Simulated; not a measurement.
# Pd3Ce3Sn3, PBE: a self-consistent calculation at fixed positions

Program: an electronic-structure code (development build), plane waves with its own PAW datasets. The cell is a known structure type with other elements put in, then strained and with its atoms displaced. It was generated, and needn't be a real material.

## Input

Lengths are in Å, energies in eV and positions fractional. Keys for the starting density, mixing and convergence are left out.

```yaml
crystal:
  lattice:
    - [7.49581, 0.011426, 0.00201]
    - [-3.73801, 6.5065, -0.002036]
    - [0.001075, -0.000637, 4.012393]
  atoms:
    - { symbol: Pd, position: [0.33598, 0.672871, 0.004985] }
    - { symbol: Pd, position: [0.666272, 0.334887, 0.014347] }
    - { symbol: Ce, position: [0.615864, 0.019682, 0.524249] }
    - { symbol: Ce, position: [0.397935, 0.398684, 0.497245] }
    - { symbol: Ce, position: [0.998421, 0.604295, 0.519405] }
    - { symbol: Pd, position: [0.986349, 0.007201, 0.509853] }
    - { symbol: Sn, position: [0.272575, 0.009359, 0.996255] }
    - { symbol: Sn, position: [0.737185, 0.728113, 0.006248] }
    - { symbol: Sn, position: [0.995823, 0.265223, 0.011404] }
kpoints:
  mp_grid: { grid: [3, 3, 5], shift: [0.5, 0.5, 0.0] }
magnetization:
  spin_polarized: false
scf:
  occupations: { method: fermi_dirac }
  lower_state_search: "off"
hamiltonian:
  pseudopotentials: { kind: paw }
  xc: pbe
basis:
  ecutwfc: 420
```

## Result

- Free energy: -58724.8912 eV per cell, -6524.9879 eV per atom (its zero depends on the PAW datasets)
- Energy extrapolated to zero smearing: -58724.5383 eV per cell
- Valence electrons: 132
- k-points at the start of the run: 23
- Spin: not polarised

Electrons near each atom are the smooth valence density's integral over a sphere (radii in Å: Pd 1.40, Ce 1.40, Sn 1.40). The spheres may overlap, only waves up to 11 Å⁻¹ are summed, and the values aren't ionic charges.

| Atom | Electrons |
|---|---|
| Pd 1 | 17.38 |
| Pd 2 | 17.49 |
| Ce 3 | 9.43 |
| Ce 4 | 9.40 |
| Ce 5 | 9.39 |
| Pd 6 | 17.45 |
| Sn 7 | 12.40 |
| Sn 8 | 12.42 |
| Sn 9 | 12.45 |

Long-wave Fourier components of the smooth valence density, as its integral over the cell times exp(-iG·r), in electrons:

| h k l | d, Å | Re | Im |
|---|---|---|---|
| 0 1 0 | 6.512 | 4.00 | -2.17 |
| 1 0 0 | 6.505 | 3.96 | 2.65 |
| 1 -1 0 | 6.488 | 3.61 | 0.68 |
| 0 0 1 | 4.012 | 23.9 | 0.04 |
| 1 1 0 | 3.762 | 21.1 | -6.95 |
| 1 -2 0 | 3.752 | 19.7 | -5.02 |
| 2 -1 0 | 3.748 | 20.7 | 10.7 |
| 0 1 -1 | 3.417 | -13.7 | -1.28 |
| 0 1 1 | 3.416 | -16.2 | 3.29 |
| 1 0 1 | 3.416 | -15.1 | -0.11 |
| 1 0 -1 | 3.415 | -16.2 | -2.21 |
| 1 -1 1 | 3.413 | -15.1 | -2.23 |
| 1 -1 -1 | 3.412 | -15.1 | -2.07 |
| 0 2 0 | 3.256 | -1.14 | -3.58 |

This state isn't known to be the ground state.
